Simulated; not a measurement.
# TeSrNi2, a composed functional: a self-consistent calculation at fixed positions

Program: an electronic-structure code (development build), plane waves with its own PAW datasets. The cell is a known structure type with other elements put in, then strained and with its atoms displaced. It was generated, and needn't be a real material.

## Input

Lengths are in Å, energies in eV and positions fractional. Keys for the starting density, mixing and convergence are left out.

```yaml
crystal:
  lattice:
    - [0.019945, 3.376182, 3.338952]
    - [3.336245, -0.002687, 3.361583]
    - [3.360133, 3.422702, -0.026575]
  atoms:
    - { symbol: Te, position: [0.481349, 0.499857, 0.521698] }
    - { symbol: Sr, position: [0.977411, 0.027195, 0.995736] }
    - { symbol: Ni, position: [0.276553, 0.275039, 0.213745] }
    - { symbol: Ni, position: [0.767821, 0.763324, 0.734622] }
kpoints:
  mp_grid: { grid: [3, 3, 3], shift: [0, 0, 0] }
magnetization:
  spin_polarized: false
scf:
  occupations: { method: fermi_dirac }
hamiltonian:
  pseudopotentials: { kind: paw }
  xc: { exchange: pbe, correlation: pbe, exx: { coeff: 0.268 } }
basis:
  ecutwfc: 420
```

## Result

The hybrid ran on the mesh above. Its free energy and density were then corrected to a 5×5×5 mesh, by adding the change that a PBE run showed between the two meshes.

- Free energy: -22206.3597 eV per cell, -5551.5899 eV per atom (its zero depends on the PAW datasets)
- Valence electrons: 62
- k-points at the start of the run: 14
- Spin: not polarised

Electrons near each atom are the smooth valence density's integral over a sphere (radii in Å: Te 1.40, Sr 1.40, Ni 1.38). The spheres may overlap, only waves up to 11 Å⁻¹ are summed, and the values aren't ionic charges.

| Atom | Electrons |
|---|---|
| Te 1 | 14.13 |
| Sr 2 | 8.22 |
| Ni 3 | 17.49 |
| Ni 4 | 17.48 |

Long-wave Fourier components of the smooth valence density, as its integral over the cell times exp(-iG·r), in electrons:

| h k l | d, Å | Re | Im |
|---|---|---|---|
| 0 0 1 | 3.925 | -3.22 | 2.04 |
| 0 1 0 | 3.888 | -6.51 | -0.90 |
| 1 1 1 | 3.885 | -5.35 | 0.20 |
| 1 0 0 | 3.854 | -6.09 | -0.34 |
| 1 0 1 | 3.400 | -13.4 | 0.04 |
| 1 1 0 | 3.363 | -12.4 | 8.54 |
| 0 1 1 | 3.338 | -13.5 | -3.37 |
| 0 1 -1 | 2.409 | 34.0 | -6.44 |
| 1 1 2 | 2.398 | 34.9 | 0.53 |
| 2 1 1 | 2.374 | 34.0 | -4.54 |
| 1 0 -1 | 2.370 | 33.2 | -4.99 |
| 1 2 1 | 2.368 | 34.0 | -5.93 |
| 1 -1 0 | 2.367 | 34.4 | 1.36 |
| 1 0 2 | 2.061 | -5.94 | 1.05 |

This state isn't known to be the ground state.
